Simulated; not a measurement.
# Nb2Cu4S8K2, RPBE: a self-consistent calculation at fixed positions

Program: an electronic-structure code (development build), plane waves with its own PAW datasets. The cell is a known structure type with other elements put in, at an estimated volume. It was generated, and needn't be a real material.

## Input

Lengths are in Å, energies in eV and positions fractional. Keys for the starting density, mixing and convergence are left out.

```yaml
crystal:
  lattice:
    - [-7.352893, 0.0, 0.0]
    - [0.0, 0.0, 5.446623]
    - [0.0, 9.036508, 2.723311]
  atoms:
    - { symbol: Nb, position: [0.75, 0.38882, 0.22198] }
    - { symbol: Nb, position: [0.25, 0.6108, 0.77802] }
    - { symbol: Cu, position: [0.0, 0.47897, 0.0] }
    - { symbol: Cu, position: [0.5, 0.47897, 0.0] }
    - { symbol: S, position: [0.75, 0.74251, 0.00736] }
    - { symbol: S, position: [0.25, 0.74987, 0.99264] }
    - { symbol: K, position: [0.75, 0.92936, 0.63428] }
    - { symbol: K, position: [0.25, 0.56364, 0.36572] }
    - { symbol: S, position: [0.75, 0.53668, 0.42704] }
    - { symbol: S, position: [0.25, 0.96372, 0.57296] }
    - { symbol: Cu, position: [0.75, 0.89225, 0.2155] }
    - { symbol: Cu, position: [0.25, 0.10775, 0.7845] }
    - { symbol: S, position: [0.00761, 0.14145, 0.21846] }
    - { symbol: S, position: [0.99239, 0.35991, 0.78154] }
    - { symbol: S, position: [0.49239, 0.14145, 0.21846] }
    - { symbol: S, position: [0.50761, 0.35991, 0.78154] }
kpoints:
  mp_grid: { grid: [3, 4, 2], shift: [0.0, 0.5, 0.0] }
magnetization:
  spin_polarized: false
scf:
  occupations: { method: fermi_dirac }
  lower_state_search: "off"
hamiltonian:
  pseudopotentials: { kind: paw }
  xc: rpbe
basis:
  ecutwfc: 420
```

## Result

- Free energy: -45981.8512 eV per cell, -2873.8657 eV per atom (its zero depends on the PAW datasets)
- Energy extrapolated to zero smearing: -45981.8511 eV per cell
- Valence electrons: 168
- k-points at the start of the run: 8
- Spin: not polarised

Electrons near each atom are the smooth valence density's integral over a sphere (radii in Å: Nb 1.40, Cu 1.40, S 1.32, K 1.40). The spheres may overlap, only waves up to 11 Å⁻¹ are summed, and the values aren't ionic charges.

| Atom | Electrons |
|---|---|
| Nb 1 | 11.70 |
| Nb 2 | 11.70 |
| Cu 3 | 18.84 |
| Cu 4 | 18.84 |
| S 5 | 5.48 |
| S 6 | 5.48 |
| K 7 | 7.80 |
| K 8 | 7.80 |
| S 9 | 5.41 |
| S 10 | 5.41 |
| Cu 11 | 18.82 |
| Cu 12 | 18.82 |
| S 13 | 5.44 |
| S 14 | 5.44 |
| S 15 | 5.44 |
| S 16 | 5.44 |

Long-wave Fourier components of the smooth valence density, as its integral over the cell times exp(-iG·r), in electrons:

| h k l | d, Å | Re | Im |
|---|---|---|---|
| 0 0 1 | 9.037 | 43.3 | 0.00 |
| 1 0 1 | 5.703 | 47.8 | 0.00 |
| 1 0 -1 | 5.703 | -47.8 | 0.00 |
| 0 1 0 | 5.215 | -23.2 | -1.81 |
| 0 1 1 | 5.215 | -23.2 | -1.81 |
| 0 0 2 | 4.518 | -18.1 | 0.00 |
| 1 1 0 | 4.254 | -9.19 | 3.07 |
| 1 1 1 | 4.254 | 9.19 | -3.07 |
| 1 -1 0 | 4.254 | 9.19 | 3.07 |
| 1 -1 -1 | 4.254 | -9.19 | -3.07 |
| 0 1 -1 | 4.040 | -37.6 | -6.20 |
| 0 1 2 | 4.040 | -37.6 | -6.20 |
| 1 0 2 | 3.850 | 25.9 | 0.00 |
| 1 0 -2 | 3.850 | -25.9 | 0.00 |

This state isn't known to be the ground state.
